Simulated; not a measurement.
# N2Pr2, PBE: a self-consistent calculation at fixed positions

Program: an electronic-structure code (development build), plane waves with its own PAW datasets. The cell is strained, with displaced atoms. It was generated, and needn't be a real material.

## Input

Lengths are in Å, energies in eV and positions fractional. Keys for the starting density, mixing and convergence are left out.

```yaml
crystal:
  lattice:
    - [-2.539944, 0.035215, 2.481161]
    - [2.604235, -0.010352, 2.545452]
    - [-0.045567, 5.271872, 0.024862]
  atoms:
    - { symbol: "N", position: [0.97687, 0.066544, 0.505613] }
    - { symbol: "N", position: [0.539608, 0.535307, 0.989745] }
    - { symbol: Pr, position: [0.940872, 0.980338, 0.039959] }
    - { symbol: Pr, position: [0.467486, 0.489694, 0.471316] }
kpoints:
  mp_grid: { grid: [5, 5, 4], shift: [0.5, 0.5, 0.0] }
magnetization:
  spin_polarized: false
scf:
  occupations: { method: fermi_dirac }
  lower_state_search: "off"
hamiltonian:
  pseudopotentials: { kind: paw }
  xc: pbe
basis:
  ecutwfc: 420
```

## Result

- Free energy: -14641.3112 eV per cell, -3660.3278 eV per atom (its zero depends on the PAW datasets)
- Energy extrapolated to zero smearing: -14640.9945 eV per cell
- Valence electrons: 36
- k-points at the start of the run: 51
- Spin: not polarised

Electrons near each atom are the smooth valence density's integral over a sphere (radii in Å: N 1.02, Pr 1.40). The spheres may overlap, only waves up to 11 Å⁻¹ are summed, and the values aren't ionic charges.

| Atom | Electrons |
|---|---|
| N 1 | 4.76 |
| N 2 | 4.79 |
| Pr 3 | 10.62 |
| Pr 4 | 10.54 |

Long-wave Fourier components of the smooth valence density, as its integral over the cell times exp(-iG·r), in electrons:

| h k l | d, Å | Re | Im |
|---|---|---|---|
| 0 0 1 | 5.271 | -0.15 | -3.68 |
| 0 1 0 | 3.641 | -0.27 | -0.33 |
| 1 0 0 | 3.549 | -0.25 | 2.68 |
| 0 1 -1 | 3.003 | 4.19 | 3.73 |
| 0 1 1 | 2.988 | 4.37 | 2.74 |
| 1 0 1 | 2.971 | 3.75 | 3.02 |
| 1 0 -1 | 2.918 | 3.15 | 3.73 |
| 0 0 2 | 2.635 | 14.4 | -0.39 |
| 1 -1 0 | 2.571 | 14.0 | 3.20 |
| 1 1 0 | 2.513 | 13.0 | 0.88 |
| 1 -1 1 | 2.327 | 0.56 | -2.37 |
| 1 -1 -1 | 2.295 | 0.04 | 0.08 |
| 1 1 1 | 2.277 | 0.12 | -0.91 |
| 1 1 -1 | 2.259 | -1.14 | 1.26 |

This state isn't known to be the ground state.
